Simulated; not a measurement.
# RuAs, r2SCAN: a self-consistent calculation at fixed positions

Program: an electronic-structure code (development build), plane waves with its own PAW datasets. The cell is a known structure type with other elements put in, at an estimated volume. It was generated, and needn't be a real material.

## Input

Lengths are in Å, energies in eV and positions fractional. Keys for the starting density, mixing and convergence are left out.

```yaml
crystal:
  lattice:
    - [0.0, 2.689189, 2.689189]
    - [2.689189, 0.0, 2.689189]
    - [2.689189, 2.689189, 0.0]
  atoms:
    - { symbol: Ru, position: [0.5, 0.5, 0.5] }
    - { symbol: As, position: [0.0, 0.0, 0.0] }
kpoints:
  mp_grid: { grid: [6, 6, 6], shift: [0.0, 0.0, 0.0] }
magnetization:
  spin_polarized: false
scf:
  occupations: { method: methfessel_paxton, width: 0.0254 }
  lower_state_search: "off"
hamiltonian:
  pseudopotentials: { kind: paw }
  xc: r2scan
basis:
  ecutwfc: 500
```

## Result

- Free energy: -10754.1440 eV per cell, -5377.0720 eV per atom (its zero depends on the PAW datasets)
- Energy extrapolated to zero smearing: -10754.1440 eV per cell
- Valence electrons: 31
- k-points at the start of the run: 16
- Spin: not polarised

Electrons near each atom are the smooth valence density's integral over a sphere (radii in Å: Ru 1.40, As 1.40). The spheres may overlap, only waves up to 11 Å⁻¹ are summed, and the values aren't ionic charges.

| Atom | Electrons |
|---|---|
| Ru 1 | 14.90 |
| As 2 | 14.03 |

Long-wave Fourier components of the smooth valence density, as its integral over the cell times exp(-iG·r), in electrons:

| h k l | d, Å | Re | Im |
|---|---|---|---|
| 0 0 1 | 3.105 | 0.27 | 0.00 |
| 0 1 0 | 3.105 | 0.27 | 0.00 |
| 1 0 0 | 3.105 | 0.27 | 0.00 |
| 1 1 1 | 3.105 | 0.27 | 0.00 |
| 0 1 1 | 2.689 | 17.9 | 0.00 |
| 1 0 1 | 2.689 | 17.9 | 0.00 |
| 1 1 0 | 2.689 | 17.9 | 0.00 |
| 0 1 -1 | 1.901 | 12.1 | 0.00 |
| 1 0 -1 | 1.901 | 12.1 | 0.00 |
| 1 1 2 | 1.901 | 12.1 | 0.00 |
| 1 -1 0 | 1.901 | 12.1 | 0.00 |
| 1 2 1 | 1.901 | 12.1 | 0.00 |
| 2 1 1 | 1.901 | 12.1 | 0.00 |
| 0 1 2 | 1.622 | 1.82 | 0.00 |

This state isn't known to be the ground state.
